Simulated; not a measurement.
# Bi4Au2O8, r2SCAN: a self-consistent calculation at fixed positions

Program: an electronic-structure code (development build), plane waves with its own PAW datasets. The cell is a known structure type with other elements put in, then strained and with its atoms displaced. It was generated, and needn't be a real material.

## Input

Lengths are in Å, energies in eV and positions fractional. Keys for the starting density, mixing and convergence are left out.

```yaml
crystal:
  lattice:
    - [0.016859, -0.032862, 6.274011]
    - [4.341891, -4.171906, 3.173284]
    - [4.499553, 4.346428, -3.148682]
  atoms:
    - { symbol: Bi, position: [0.318567, 0.836125, 0.501596] }
    - { symbol: Bi, position: [0.209554, 0.45157, 0.912158] }
    - { symbol: Bi, position: [0.643978, 0.129738, 0.476536] }
    - { symbol: Bi, position: [0.804937, 0.543923, 0.134341] }
    - { symbol: Au, position: [0.139186, 0.960681, 0.002235] }
    - { symbol: Au, position: [0.685772, 0.991307, 0.990325] }
    - { symbol: O, position: [0.263874, 0.129211, 0.311115] }
    - { symbol: O, position: [0.328775, 0.707077, 0.139046] }
    - { symbol: O, position: [0.001617, 0.908432, 0.684049] }
    - { symbol: O, position: [0.999012, 0.254423, 0.903212] }
    - { symbol: O, position: [0.756009, 0.658822, 0.872919] }
    - { symbol: O, position: [0.818136, 0.880483, 0.264639] }
    - { symbol: O, position: [0.545736, 0.312769, 0.114189] }
    - { symbol: O, position: [0.440598, 0.103225, 0.706516] }
kpoints:
  mp_grid: { grid: [4, 3, 3], shift: [0.0, 0.0, 0.0] }
magnetization:
  spin_polarized: false
scf:
  occupations: { method: cold, width: 0.0951 }
  lower_state_search: "off"
hamiltonian:
  pseudopotentials: { kind: paw }
  xc: r2scan
total_charge: -1
basis:
  ecutwfc: 500
```

## Result

- Free energy: -80490.8607 eV per cell, -5749.3472 eV per atom (its zero depends on the PAW datasets)
- Energy extrapolated to zero smearing: -80490.8580 eV per cell
- Valence electrons: 147
- k-points at the start of the run: 19
- Spin: not polarised

Electrons near each atom are the smooth valence density's integral over a sphere (radii in Å: Bi 1.40, Au 1.40, O 0.95). The spheres may overlap, only waves up to 11 Å⁻¹ are summed, and the values aren't ionic charges.

| Atom | Electrons |
|---|---|
| Bi 1 | 12.61 |
| Bi 2 | 13.27 |
| Bi 3 | 12.91 |
| Bi 4 | 12.90 |
| Au 5 | 18.98 |
| Au 6 | 18.65 |
| O 7 | 5.64 |
| O 8 | 5.93 |
| O 9 | 5.72 |
| O 10 | 5.75 |
| O 11 | 5.75 |
| O 12 | 5.80 |
| O 13 | 5.87 |
| O 14 | 5.73 |

Long-wave Fourier components of the smooth valence density, as its integral over the cell times exp(-iG·r), in electrons:

| h k l | d, Å | Re | Im |
|---|---|---|---|
| 0 0 1 | 6.245 | 37.5 | -4.68 |
| 0 1 0 | 5.998 | 34.1 | 4.86 |
| 1 1 0 | 5.130 | -1.51 | 8.12 |
| 1 0 -1 | 5.101 | 9.45 | -0.46 |
| 1 1 -1 | 5.070 | -1.59 | 4.36 |
| 1 0 0 | 5.017 | -1.05 | 0.40 |
| 0 1 1 | 4.418 | -4.44 | 4.59 |
| 0 1 -1 | 4.240 | -11.3 | -1.79 |
| 1 1 1 | 3.364 | -9.86 | -3.73 |
| 1 0 -2 | 3.363 | -10.6 | -9.85 |
| 1 1 -2 | 3.314 | 18.9 | 18.1 |
| 1 2 0 | 3.299 | 26.1 | 21.2 |
| 1 0 1 | 3.291 | 20.7 | 10.5 |
| 1 -1 -1 | 3.270 | 24.3 | 5.94 |

This state isn't known to be the ground state.
